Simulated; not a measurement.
# Na2O2Hg, PBE: a self-consistent calculation at fixed positions

Program: an electronic-structure code (development build), plane waves with its own PAW datasets. The cell matches entry 1537419 of the Crystallography Open Database, at 1.030 times its volume per atom.

## Input

Lengths are in Å, energies in eV and positions fractional. Keys for the starting density, mixing and convergence are left out.

```yaml
crystal:
  lattice:
    - [0.0, 3.446429, 0.0]
    - [3.446429, 0.0, 0.0]
    - [1.723214, 1.723214, -6.715134]
  atoms:
    - { symbol: Na, position: [0.325, 0.325, 0.35] }
    - { symbol: Na, position: [0.675, 0.675, 0.65] }
    - { symbol: O, position: [0.148, 0.148, 0.704] }
    - { symbol: O, position: [0.852, 0.852, 0.296] }
    - { symbol: Hg, position: [0.0, 0.0, 0.0] }
kpoints:
  mp_grid: { grid: [5, 5, 3], shift: [0.0, 0.0, 0.0] }
magnetization:
  spin_polarized: false
scf:
  occupations: { method: methfessel_paxton, width: 0.0635 }
  lower_state_search: "off"
hamiltonian:
  pseudopotentials: { kind: paw }
  xc: pbe
basis:
  ecutwfc: 420
```

## Result

- Free energy: -17921.6140 eV per cell, -3584.3228 eV per atom (its zero depends on the PAW datasets)
- Energy extrapolated to zero smearing: -17921.6140 eV per cell
- Valence electrons: 50
- k-points at the start of the run: 24
- Spin: not polarised

Electrons near each atom are the smooth valence density's integral over a sphere (radii in Å: Na 1.40, O 0.95, Hg 1.40). The spheres may overlap, only waves up to 11 Å⁻¹ are summed, and the values aren't ionic charges.

| Atom | Electrons |
|---|---|
| Na 1 | 8.36 |
| Na 2 | 8.36 |
| O 3 | 5.60 |
| O 4 | 5.60 |
| Hg 5 | 18.84 |

Long-wave Fourier components of the smooth valence density, as its integral over the cell times exp(-iG·r), in electrons:

| h k l | d, Å | Re | Im |
|---|---|---|---|
| 0 0 1 | 6.715 | 4.84 | 0.00 |
| 0 0 2 | 3.358 | 0.98 | 0.00 |
| 0 1 1 | 3.338 | 13.0 | 0.00 |
| 1 0 1 | 3.338 | 13.0 | 0.00 |
| 0 1 0 | 3.338 | 13.0 | 0.00 |
| 1 0 0 | 3.338 | 13.0 | 0.00 |
| 0 1 2 | 2.731 | 16.2 | 0.00 |
| 1 0 2 | 2.731 | 16.2 | 0.00 |
| 0 1 -1 | 2.731 | 16.2 | 0.00 |
| 1 0 -1 | 2.731 | 16.2 | 0.00 |
| 1 -1 0 | 2.437 | 29.7 | 0.00 |
| 1 1 1 | 2.437 | 29.7 | 0.00 |
| 1 -1 1 | 2.291 | 0.48 | 0.00 |
| 1 -1 -1 | 2.291 | 0.48 | 0.00 |

This state isn't known to be the ground state.
